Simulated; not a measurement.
# Pd2F5Sr3Br2, PBE with spin-orbit coupling: a self-consistent calculation at fixed positions

Program: an electronic-structure code (development build), plane waves with its own PAW datasets. The cell is a known structure type with other elements put in, at an estimated volume. It was generated, and needn't be a real material.

## Input

Lengths are in Å, energies in eV and positions fractional. Keys for the starting density, mixing and convergence are left out.

```yaml
crystal:
  lattice:
    - [0.0, 4.12318, 0.0]
    - [4.12318, 0.0, 0.0]
    - [2.06159, 2.06159, -13.248863]
  atoms:
    - { symbol: Pd, position: [0.42647, 0.42647, 0.14706] }
    - { symbol: Pd, position: [0.57353, 0.57353, 0.85294] }
    - { symbol: F, position: [0.08382, 0.58382, 0.83236] }
    - { symbol: F, position: [0.58382, 0.08382, 0.83236] }
    - { symbol: F, position: [0.91618, 0.41618, 0.16764] }
    - { symbol: F, position: [0.41618, 0.91618, 0.16764] }
    - { symbol: Sr, position: [0.14647, 0.14647, 0.70706] }
    - { symbol: Sr, position: [0.85353, 0.85353, 0.29294] }
    - { symbol: Br, position: [0.29987, 0.29987, 0.40026] }
    - { symbol: Br, position: [0.70013, 0.70013, 0.59974] }
    - { symbol: Sr, position: [0.0, 0.0, 0.0] }
    - { symbol: F, position: [0.5, 0.5, 0.0] }
kpoints:
  mp_grid: { grid: [5, 5, 2], shift: [0.0, 0.0, 0.0] }
magnetization:
  noncollinear: true
  spin_orbit: true
scf:
  occupations: { method: fermi_dirac }
hamiltonian:
  pseudopotentials: { kind: paw_fr }
  xc: pbe
basis:
  ecutwfc: 420
```

## Result

- Free energy: -34199.8636 eV per cell, -2849.9886 eV per atom (its zero depends on the PAW datasets)
- Energy extrapolated to zero smearing: -34199.7829 eV per cell
- Valence electrons: 115
- k-points at the start of the run: 18
- Spin: spinor wavefunctions, with every site's spin moment under 0.01 μB

Electrons near each atom are the smooth valence density's integral over a sphere (radii in Å: Pd 1.40, F 0.96, Sr 1.40, Br 1.40). The spheres may overlap, only waves up to 11 Å⁻¹ are summed, and the values aren't ionic charges.

| Atom | Electrons |
|---|---|
| Pd 1 | 17.79 |
| Pd 2 | 17.79 |
| F 3 | 6.75 |
| F 4 | 6.75 |
| F 5 | 6.75 |
| F 6 | 6.75 |
| Sr 7 | 7.98 |
| Sr 8 | 7.98 |
| Br 9 | 6.09 |
| Br 10 | 6.09 |
| Sr 11 | 7.92 |
| F 12 | 6.82 |

Long-wave Fourier components of the smooth valence density, as its integral over the cell times exp(-iG·r), in electrons:

| h k l | d, Å | Re | Im |
|---|---|---|---|
| 0 0 1 | 13.249 | 35.3 | 0.00 |
| 0 0 2 | 6.624 | -18.1 | 0.00 |
| 0 0 3 | 4.416 | -27.3 | 0.00 |
| 0 1 0 | 4.074 | -20.7 | 0.00 |
| 0 1 1 | 4.074 | -20.7 | 0.00 |
| 1 0 0 | 4.074 | -20.7 | 0.00 |
| 1 0 1 | 4.074 | -20.7 | 0.00 |
| 0 1 2 | 3.736 | -9.34 | 0.00 |
| 0 1 -1 | 3.736 | -9.34 | 0.00 |
| 1 0 2 | 3.736 | -9.34 | 0.00 |
| 1 0 -1 | 3.736 | -9.34 | 0.00 |
| 0 0 4 | 3.312 | -21.9 | 0.00 |
| 0 1 3 | 3.254 | 8.38 | 0.00 |
| 0 1 -2 | 3.254 | 8.38 | 0.00 |

This state isn't known to be the ground state.
